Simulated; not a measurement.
# LuFe2O4, a composed functional: a self-consistent calculation at fixed positions

Program: an electronic-structure code (development build), plane waves with its own PAW datasets. The cell is strained, with displaced atoms. It was generated, and needn't be a real material.

## Input

Lengths are in Å, energies in eV and positions fractional. Keys for the starting density, mixing and convergence are left out.

```yaml
crystal:
  lattice:
    - [3.262455, -0.011959, -0.010269]
    - [-1.641584, 2.918899, 0.036341]
    - [-0.018246, -1.853688, 8.221226]
  atoms:
    - { symbol: Lu, position: [0.989201, 0.990663, 0.994025] }
    - { symbol: Fe, position: [0.20143, 0.465972, 0.646567] }
    - { symbol: Fe, position: [0.871727, 0.613399, 0.36846] }
    - { symbol: O, position: [0.112536, 0.248995, 0.407182] }
    - { symbol: O, position: [0.871589, 0.701162, 0.602867] }
    - { symbol: O, position: [0.268965, 0.558715, 0.893203] }
    - { symbol: O, position: [0.73862, 0.399078, 0.138439] }
kpoints:
  mp_grid: { grid: [4, 4, 1], shift: [0, 0, 0] }
magnetization:
  spin_polarized: false
scf:
  occupations: { method: fermi_dirac }
hamiltonian:
  pseudopotentials: { kind: paw }
  xc: { exchange: pbe, correlation: pbe, exx: { coeff: 0.235 } }
basis:
  ecutwfc: 420
```

## Result

The hybrid ran on the mesh above. Its free energy and density were then corrected to a 6×6×3 mesh, by adding the change that a PBE run showed between the two meshes.

- Free energy: -25957.4534 eV per cell, -3708.2076 eV per atom (its zero depends on the PAW datasets)
- Valence electrons: 81
- k-points at the start of the run: 10
- Spin: not polarised

Electrons near each atom are the smooth valence density's integral over a sphere (radii in Å: Lu 1.40, Fe 1.40, O 0.95). The spheres may overlap, only waves up to 11 Å⁻¹ are summed, and the values aren't ionic charges.

| Atom | Electrons |
|---|---|
| Lu 1 | 23.42 |
| Fe 2 | 16.57 |
| Fe 3 | 16.61 |
| O 4 | 5.80 |
| O 5 | 5.83 |
| O 6 | 5.90 |
| O 7 | 5.80 |

Long-wave Fourier components of the smooth valence density, as its integral over the cell times exp(-iG·r), in electrons:

| h k l | d, Å | Re | Im |
|---|---|---|---|
| 0 0 1 | 8.241 | 2.93 | 1.21 |
| 0 0 2 | 4.120 | 19.2 | 1.57 |
| 0 1 -1 | 2.885 | 25.4 | -0.13 |
| 0 1 0 | 2.848 | -11.4 | 4.63 |
| 1 -1 0 | 2.841 | 16.6 | 0.19 |
| 1 0 0 | 2.821 | 32.9 | -1.08 |
| 1 -1 1 | 2.772 | -6.88 | 3.15 |
| 1 0 -1 | 2.763 | -13.0 | 3.72 |
| 0 0 3 | 2.747 | 31.4 | 0.72 |
| 0 1 -2 | 2.613 | 23.8 | -2.70 |
| 1 -1 -1 | 2.608 | 28.0 | 1.11 |
| 1 0 1 | 2.584 | 19.4 | -1.00 |
| 0 1 1 | 2.533 | 22.0 | -4.66 |
| 1 0 -2 | 2.456 | 19.5 | -3.90 |

This state isn't known to be the ground state.
